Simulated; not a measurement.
# Na4Rb4Zn2, PBE: a self-consistent calculation at fixed positions

Program: an electronic-structure code (development build), plane waves with its own PAW datasets. The cell is disordered. It was generated, and needn't be a real material.

## Input

Lengths are in Å, energies in eV and positions fractional. Keys for the starting density, mixing and convergence are left out.

```yaml
crystal:
  lattice:
    - [7.361878, -0.323405, 0.23818]
    - [1.110478, 6.196179, 0.492619]
    - [0.264435, 0.721525, 6.288734]
  atoms:
    - { symbol: Na, position: [0.425116, 0.867983, 0.222737] }
    - { symbol: Na, position: [0.928668, 0.180596, 0.762126] }
    - { symbol: Na, position: [0.887, 0.745229, 0.965018] }
    - { symbol: Na, position: [0.78993, 0.128308, 0.365736] }
    - { symbol: Rb, position: [0.14643, 0.305414, 0.126215] }
    - { symbol: Rb, position: [0.780683, 0.620375, 0.465606] }
    - { symbol: Rb, position: [0.26939, 0.832821, 0.710204] }
    - { symbol: Rb, position: [0.584612, 0.429886, 0.97554] }
    - { symbol: Zn, position: [0.577379, 0.085867, 0.72044] }
    - { symbol: Zn, position: [0.467802, 0.380851, 0.437691] }
kpoints:
  mp_grid: { grid: [3, 3, 3], shift: [0.5, 0.5, 0.0] }
magnetization:
  spin_polarized: false
scf:
  occupations: { method: fermi_dirac }
  lower_state_search: "off"
hamiltonian:
  pseudopotentials: { kind: paw }
  xc: pbe
basis:
  ecutwfc: 420
```

## Result

- Free energy: -25646.9112 eV per cell, -2564.6911 eV per atom (its zero depends on the PAW datasets)
- Energy extrapolated to zero smearing: -25646.8161 eV per cell
- Valence electrons: 96
- k-points at the start of the run: 14
- Spin: not polarised

Electrons near each atom are the smooth valence density's integral over a sphere (radii in Å: Na 1.40, Rb 1.40, Zn 1.40). The spheres may overlap, only waves up to 11 Å⁻¹ are summed, and the values aren't ionic charges.

| Atom | Electrons |
|---|---|
| Na 1 | 8.34 |
| Na 2 | 8.42 |
| Na 3 | 8.38 |
| Na 4 | 8.47 |
| Rb 5 | 7.51 |
| Rb 6 | 7.54 |
| Rb 7 | 7.51 |
| Rb 8 | 7.57 |
| Zn 9 | 11.23 |
| Zn 10 | 11.20 |

Long-wave Fourier components of the smooth valence density, as its integral over the cell times exp(-iG·r), in electrons:

| h k l | d, Å | Re | Im |
|---|---|---|---|
| 1 0 0 | 7.298 | -13.9 | 14.1 |
| 0 0 1 | 6.206 | -4.26 | 3.74 |
| 0 1 0 | 6.143 | 5.21 | -10.8 |
| 1 1 0 | 5.017 | 6.35 | 4.56 |
| 0 1 1 | 4.849 | 0.50 | 17.2 |
| 1 0 1 | 4.833 | 6.60 | -0.21 |
| 1 0 -1 | 4.630 | 15.7 | -8.06 |
| 1 -1 0 | 4.436 | -3.61 | -2.21 |
| 1 1 1 | 4.310 | -12.9 | -0.53 |
| 0 1 -1 | 4.003 | -2.12 | -2.06 |
| 1 -1 -1 | 3.813 | -1.10 | 8.66 |
| 2 0 0 | 3.649 | 8.79 | 11.5 |
| 1 1 -1 | 3.591 | -3.88 | -8.78 |
| 1 -1 1 | 3.434 | 7.45 | -8.61 |

This state isn't known to be the ground state.
